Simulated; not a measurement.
# Pt4Ge4Au, r2SCAN: a self-consistent calculation at fixed positions

Program: an electronic-structure code (development build), plane waves with its own PAW datasets. The cell is a crystal's, with a point defect. It was generated, and needn't be a real material.

## Input

Lengths are in Å, energies in eV and positions fractional. Keys for the starting density, mixing and convergence are left out.

```yaml
crystal:
  lattice:
    - [6.189944, 0.01313, -0.004143]
    - [0.008488, 3.982608, 0.003706]
    - [-0.004408, 0.006099, 6.578608]
  atoms:
    - { symbol: Pt, position: [0.000596, 0.252813, 0.196023] }
    - { symbol: Pt, position: [0.501977, 0.746241, 0.690219] }
    - { symbol: Pt, position: [0.504268, 0.252445, 0.31105] }
    - { symbol: Pt, position: [0.99798, 0.743912, 0.808103] }
    - { symbol: Ge, position: [0.179871, 0.247843, 0.595847] }
    - { symbol: Ge, position: [0.312556, 0.741863, 0.086099] }
    - { symbol: Ge, position: [0.682781, 0.263705, 0.908996] }
    - { symbol: Ge, position: [0.816963, 0.7528, 0.413632] }
    - { symbol: Au, position: [0.680922, 0.783857, 0.073941] }
kpoints:
  mp_grid: { grid: [3, 5, 3], shift: [0.0, 0.0, 0.5] }
magnetization:
  spin_polarized: false
scf:
  occupations: { method: fermi_dirac }
  lower_state_search: "off"
hamiltonian:
  pseudopotentials: { kind: paw }
  xc: r2scan
basis:
  ecutwfc: 500
```

## Result

- Free energy: -80520.6437 eV per cell, -8946.7382 eV per atom (its zero depends on the PAW datasets)
- Energy extrapolated to zero smearing: -80520.5747 eV per cell
- Valence electrons: 147
- k-points at the start of the run: 23
- Spin: not polarised

Electrons near each atom are the smooth valence density's integral over a sphere (radii in Å: Pt 1.40, Ge 1.40, Au 1.40). The spheres may overlap, only waves up to 11 Å⁻¹ are summed, and the values aren't ionic charges.

| Atom | Electrons |
|---|---|
| Pt 1 | 16.89 |
| Pt 2 | 16.90 |
| Pt 3 | 16.93 |
| Pt 4 | 16.96 |
| Ge 5 | 12.70 |
| Ge 6 | 13.04 |
| Ge 7 | 13.49 |
| Ge 8 | 12.98 |
| Au 9 | 18.64 |

Long-wave Fourier components of the smooth valence density, as its integral over the cell times exp(-iG·r), in electrons:

| h k l | d, Å | Re | Im |
|---|---|---|---|
| 0 0 1 | 6.579 | 14.5 | -6.72 |
| 1 0 0 | 6.190 | -6.48 | 15.9 |
| 1 0 -1 | 4.511 | -7.37 | 8.60 |
| 1 0 1 | 4.505 | 5.10 | 14.1 |
| 0 1 0 | 3.983 | 0.56 | 13.9 |
| 0 1 1 | 3.410 | -16.6 | 9.72 |
| 0 1 -1 | 3.404 | 18.4 | 13.3 |
| 1 1 0 | 3.356 | -11.8 | -3.03 |
| 1 -1 0 | 3.343 | 10.5 | 7.31 |
| 0 0 2 | 3.289 | -10.3 | -9.65 |
| 2 0 0 | 3.095 | 10.9 | -10.5 |
| 1 1 1 | 2.990 | 19.0 | 2.12 |
| 1 1 -1 | 2.988 | 19.5 | -6.57 |
| 1 -1 -1 | 2.983 | -25.0 | 9.14 |

This state isn't known to be the ground state.
